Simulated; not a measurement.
# Mg4O4H4I4, PBE: a self-consistent calculation at fixed positions

Program: an electronic-structure code (development build), plane waves with its own PAW datasets. The cell is a known structure type with other elements put in, then strained and with its atoms displaced. It was generated, and needn't be a real material.

## Input

Lengths are in Å, energies in eV and positions fractional. Keys for the starting density, mixing and convergence are left out.

```yaml
crystal:
  lattice:
    - [12.049017, 0.087145, -0.101132]
    - [0.02643, 3.603152, -0.024838]
    - [-0.046683, -0.037803, 5.733521]
  atoms:
    - { symbol: Mg, position: [0.138012, 0.76723, 0.503078] }
    - { symbol: Mg, position: [0.364291, 0.270946, 0.999251] }
    - { symbol: Mg, position: [0.63452, 0.760277, 0.995139] }
    - { symbol: Mg, position: [0.867719, 0.265653, 0.504724] }
    - { symbol: O, position: [0.445351, 0.758467, 0.789854] }
    - { symbol: O, position: [0.052576, 0.237785, 0.263092] }
    - { symbol: O, position: [0.959635, 0.743368, 0.72487] }
    - { symbol: O, position: [0.550824, 0.254018, 0.222476] }
    - { symbol: H, position: [0.917309, 0.763228, 0.921459] }
    - { symbol: H, position: [0.57987, 0.245497, 0.436099] }
    - { symbol: H, position: [0.430696, 0.751681, 0.5896] }
    - { symbol: H, position: [0.071728, 0.237171, 0.06998] }
    - { symbol: I, position: [0.201778, 0.24256, 0.749871] }
    - { symbol: I, position: [0.295905, 0.764194, 0.263157] }
    - { symbol: I, position: [0.705256, 0.237071, 0.745244] }
    - { symbol: I, position: [0.794534, 0.731616, 0.261318] }
kpoints:
  mp_grid: { grid: [2, 5, 3], shift: [0.0, 0.5, 0.5] }
magnetization:
  spin_polarized: false
scf:
  occupations: { method: fermi_dirac }
  lower_state_search: "off"
hamiltonian:
  pseudopotentials: { kind: paw }
  xc: pbe
basis:
  ecutwfc: 420
```

## Result

- Free energy: -40079.1479 eV per cell, -2504.9467 eV per atom (its zero depends on the PAW datasets)
- Energy extrapolated to zero smearing: -40079.1479 eV per cell
- Valence electrons: 136
- k-points at the start of the run: 16
- Spin: not polarised

Electrons near each atom are the smooth valence density's integral over a sphere (radii in Å: Mg 1.40, O 0.95, H 0.66, I 1.40). The spheres may overlap, only waves up to 11 Å⁻¹ are summed, and the values aren't ionic charges.

| Atom | Electrons |
|---|---|
| Mg 1 | 9.52 |
| Mg 2 | 9.34 |
| Mg 3 | 9.35 |
| Mg 4 | 9.42 |
| O 5 | 5.62 |
| O 6 | 5.63 |
| O 7 | 5.56 |
| O 8 | 5.55 |
| H 9 | 0.60 |
| H 10 | 0.59 |
| H 11 | 0.69 |
| H 12 | 0.73 |
| I 13 | 15.47 |
| I 14 | 15.44 |
| I 15 | 15.44 |
| I 16 | 15.45 |

Long-wave Fourier components of the smooth valence density, as its integral over the cell times exp(-iG·r), in electrons:

| h k l | d, Å | Re | Im |
|---|---|---|---|
| 1 0 0 | 12.047 | 0.33 | -0.63 |
| 2 0 0 | 6.023 | -33.3 | -0.86 |
| 0 0 1 | 5.732 | -1.61 | 0.74 |
| 1 0 -1 | 5.210 | -23.4 | -0.95 |
| 1 0 1 | 5.144 | -23.2 | 0.25 |
| 2 0 -1 | 4.187 | -11.9 | -0.99 |
| 2 0 1 | 4.119 | 17.1 | -0.36 |
| 3 0 0 | 4.016 | 0.59 | -0.92 |
| 0 1 0 | 3.603 | 1.18 | -0.03 |
| 1 1 0 | 3.465 | 0.10 | -2.73 |
| 1 -1 0 | 3.438 | -0.70 | -1.68 |
| 3 0 -1 | 3.315 | 22.1 | -1.27 |
| 3 0 1 | 3.264 | 23.4 | -0.72 |
| 2 1 0 | 3.112 | -7.48 | -4.13 |

This state isn't known to be the ground state.
